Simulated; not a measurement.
# Os2ThSi2, PBE: a self-consistent calculation at fixed positions

Program: an electronic-structure code (development build), plane waves with its own PAW datasets. The cell is a known structure type with other elements put in, at an estimated volume. It was generated, and needn't be a real material.

## Input

Lengths are in Å, energies in eV and positions fractional. Keys for the starting density, mixing and convergence are left out.

```yaml
crystal:
  lattice:
    - [0.0, 4.197014, 0.0]
    - [4.197014, 0.0, 0.0]
    - [2.098507, 2.098507, -4.876532]
  atoms:
    - { symbol: Os, position: [0.75, 0.25, 0.5] }
    - { symbol: Os, position: [0.25, 0.75, 0.5] }
    - { symbol: Th, position: [0.0, 0.0, 0.0] }
    - { symbol: Si, position: [0.375, 0.375, 0.25] }
    - { symbol: Si, position: [0.625, 0.625, 0.75] }
kpoints:
  mp_grid: { grid: [5, 5, 4], shift: [0.0, 0.0, 0.5] }
magnetization:
  spin_polarized: false
scf:
  occupations: { method: gaussian, width: 0.0339 }
  lower_state_search: "off"
hamiltonian:
  pseudopotentials: { kind: paw }
  xc: pbe
basis:
  ecutwfc: 420
```

## Result

- Free energy: -37278.1364 eV per cell, -7455.6273 eV per atom (its zero depends on the PAW datasets)
- Energy extrapolated to zero smearing: -37278.1350 eV per cell
- Valence electrons: 52
- k-points at the start of the run: 30
- Spin: not polarised

Electrons near each atom are the smooth valence density's integral over a sphere (radii in Å: Os 1.40, Th 1.40, Si 1.40). The spheres may overlap, only waves up to 11 Å⁻¹ are summed, and the values aren't ionic charges.

| Atom | Electrons |
|---|---|
| Os 1 | 15.12 |
| Os 2 | 15.12 |
| Th 3 | 8.57 |
| Si 4 | 4.07 |
| Si 5 | 4.07 |

Long-wave Fourier components of the smooth valence density, as its integral over the cell times exp(-iG·r), in electrons:

| h k l | d, Å | Re | Im |
|---|---|---|---|
| 0 0 1 | 4.877 | -18.1 | 0.00 |
| 0 1 0 | 3.855 | 3.18 | 0.00 |
| 0 1 1 | 3.855 | 3.18 | 0.00 |
| 1 0 0 | 3.855 | 3.18 | 0.00 |
| 1 0 1 | 3.855 | 3.18 | 0.00 |
| 1 1 1 | 2.968 | -12.2 | 0.00 |
| 1 -1 0 | 2.968 | -12.2 | 0.00 |
| 0 1 2 | 2.570 | 3.52 | 0.00 |
| 0 1 -1 | 2.570 | 3.52 | 0.00 |
| 1 0 2 | 2.570 | 3.52 | 0.00 |
| 1 0 -1 | 2.570 | 3.52 | 0.00 |
| 1 1 0 | 2.535 | 17.4 | 0.00 |
| 1 1 2 | 2.535 | 17.4 | 0.00 |
| 1 -1 1 | 2.535 | 17.4 | 0.00 |

This state isn't known to be the ground state.
